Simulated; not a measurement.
# Pb4Mg4LiBa, r2SCAN: a self-consistent calculation at fixed positions

Program: an electronic-structure code (development build), plane waves with its own PAW datasets. The cell is a crystal's, with a point defect. It was generated, and needn't be a real material.

## Input

Lengths are in Å, energies in eV and positions fractional. Keys for the starting density, mixing and convergence are left out.

```yaml
crystal:
  lattice:
    - [4.83922, -0.019617, -0.028387]
    - [-0.019617, 4.83424, -0.012977]
    - [-0.068752, -0.031431, 11.755179]
  atoms:
    - { symbol: Pb, position: [0.01067, 0.494919, 0.868661] }
    - { symbol: Pb, position: [0.490663, 0.001323, 0.132867] }
    - { symbol: Mg, position: [0.986844, 0.994733, 0.992302] }
    - { symbol: Mg, position: [0.513155, 0.507037, 0.994565] }
    - { symbol: Mg, position: [0.990633, 0.49614, 0.626107] }
    - { symbol: Mg, position: [0.511791, 0.997664, 0.367194] }
    - { symbol: Li, position: [0.984182, 0.501312, 0.247456] }
    - { symbol: Ba, position: [0.512181, 0.999065, 0.743288] }
    - { symbol: Pb, position: [0.006631, 0.002035, 0.496353] }
    - { symbol: Pb, position: [0.517502, 0.494081, 0.495094] }
kpoints:
  mp_grid: { grid: [4, 4, 2], shift: [0.5, 0.5, 0.5] }
magnetization:
  spin_polarized: false
scf:
  occupations: { method: fermi_dirac }
  lower_state_search: "off"
hamiltonian:
  pseudopotentials: { kind: paw }
  xc: r2scan
basis:
  ecutwfc: 500
```

## Result

- Free energy: -61560.8480 eV per cell, -6156.0848 eV per atom (its zero depends on the PAW datasets)
- Energy extrapolated to zero smearing: -61560.7685 eV per cell
- Valence electrons: 109
- k-points at the start of the run: 16
- Spin: not polarised

Electrons near each atom are the smooth valence density's integral over a sphere (radii in Å: Pb 1.40, Mg 1.40, Li 1.40, Ba 1.40). The spheres may overlap, only waves up to 11 Å⁻¹ are summed, and the values aren't ionic charges.

| Atom | Electrons |
|---|---|
| Pb 1 | 12.30 |
| Pb 2 | 12.20 |
| Mg 3 | 8.92 |
| Mg 4 | 8.92 |
| Mg 5 | 9.05 |
| Mg 6 | 8.99 |
| Li 7 | 2.21 |
| Ba 8 | 7.38 |
| Pb 9 | 12.18 |
| Pb 10 | 12.19 |

Long-wave Fourier components of the smooth valence density, as its integral over the cell times exp(-iG·r), in electrons:

| h k l | d, Å | Re | Im |
|---|---|---|---|
| 0 0 1 | 11.754 | -2.92 | 6.05 |
| 0 0 2 | 5.877 | 28.2 | 1.98 |
| 1 0 0 | 4.839 | -3.91 | 2.60 |
| 0 1 0 | 4.834 | 3.99 | -0.35 |
| 1 0 -1 | 4.493 | 0.13 | -20.6 |
| 0 1 -1 | 4.479 | -0.47 | 20.2 |
| 0 1 1 | 4.462 | 0.24 | -18.3 |
| 1 0 1 | 4.456 | -0.06 | 18.6 |
| 0 0 3 | 3.918 | -5.85 | -1.57 |
| 1 0 -2 | 3.757 | 3.79 | -2.02 |
| 0 1 -2 | 3.743 | -3.50 | 3.34 |
| 0 1 2 | 3.724 | -3.67 | -3.04 |
| 1 0 2 | 3.714 | 3.45 | 4.68 |
| 1 -1 0 | 3.434 | -6.00 | -0.61 |

This state isn't known to be the ground state.
